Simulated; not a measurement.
# Ca2Cu4O6, PBE: a self-consistent calculation at fixed positions

Program: an electronic-structure code (development build), plane waves with its own PAW datasets. The cell matches entry 2002243 of the Crystallography Open Database, at 1.038 times its volume per atom.

## Input

Lengths are in Å, energies in eV and positions fractional. Keys for the starting density, mixing and convergence are left out.

```yaml
crystal:
  lattice:
    - [9.973188, 0.0, 0.0]
    - [0.0, 4.161401, 0.0]
    - [0.0, 0.0, 3.513397]
  atoms:
    - { symbol: Ca, position: [0.25, 0.25, 0.3433] }
    - { symbol: Ca, position: [0.75, 0.75, 0.6567] }
    - { symbol: Cu, position: [0.084, 0.75, 0.8466] }
    - { symbol: Cu, position: [0.416, 0.75, 0.8466] }
    - { symbol: Cu, position: [0.584, 0.25, 0.1534] }
    - { symbol: Cu, position: [0.916, 0.25, 0.1534] }
    - { symbol: O, position: [0.079, 0.25, 0.871] }
    - { symbol: O, position: [0.421, 0.25, 0.871] }
    - { symbol: O, position: [0.579, 0.75, 0.129] }
    - { symbol: O, position: [0.921, 0.75, 0.129] }
    - { symbol: O, position: [0.25, 0.75, 0.585] }
    - { symbol: O, position: [0.75, 0.25, 0.415] }
kpoints:
  mp_grid: { grid: [2, 4, 5], shift: [0.5, 0.5, 0.0] }
magnetization:
  spin_polarized: false
scf:
  occupations: { method: fermi_dirac }
  lower_state_search: "off"
hamiltonian:
  pseudopotentials: { kind: paw }
  xc: pbe
basis:
  ecutwfc: 420
```

## Result

- Free energy: -33540.4836 eV per cell, -2795.0403 eV per atom (its zero depends on the PAW datasets)
- Energy extrapolated to zero smearing: -33540.4598 eV per cell
- Valence electrons: 132
- k-points at the start of the run: 6
- Spin: not polarised

Electrons near each atom are the smooth valence density's integral over a sphere (radii in Å: Ca 1.40, Cu 1.40, O 0.95). The spheres may overlap, only waves up to 11 Å⁻¹ are summed, and the values aren't ionic charges.

| Atom | Electrons |
|---|---|
| Ca 1 | 8.74 |
| Ca 2 | 8.74 |
| Cu 3 | 18.98 |
| Cu 4 | 18.98 |
| Cu 5 | 18.98 |
| Cu 6 | 18.98 |
| O 7 | 5.62 |
| O 8 | 5.62 |
| O 9 | 5.62 |
| O 10 | 5.62 |
| O 11 | 5.69 |
| O 12 | 5.69 |

Long-wave Fourier components of the smooth valence density, as its integral over the cell times exp(-iG·r), in electrons:

| h k l | d, Å | Re | Im |
|---|---|---|---|
| 2 0 0 | 4.987 | 18.9 | 0.00 |
| 1 1 0 | 3.841 | 18.9 | 0.00 |
| 1 -1 0 | 3.841 | -18.9 | 0.00 |
| 0 0 1 | 3.513 | 33.0 | 0.00 |
| 1 0 1 | 3.314 | 26.1 | 0.00 |
| 1 0 -1 | 3.314 | -26.1 | 0.00 |
| 2 0 1 | 2.872 | 36.0 | 0.00 |
| 2 0 -1 | 2.872 | 36.0 | 0.00 |
| 0 1 1 | 2.685 | -45.8 | 0.00 |
| 0 1 -1 | 2.685 | 45.8 | 0.00 |
| 3 1 0 | 2.597 | 39.8 | 0.00 |
| 3 -1 0 | 2.597 | -39.8 | 0.00 |
| 1 1 1 | 2.592 | 8.74 | 0.00 |
| 1 1 -1 | 2.592 | 8.74 | 0.00 |

This state isn't known to be the ground state.
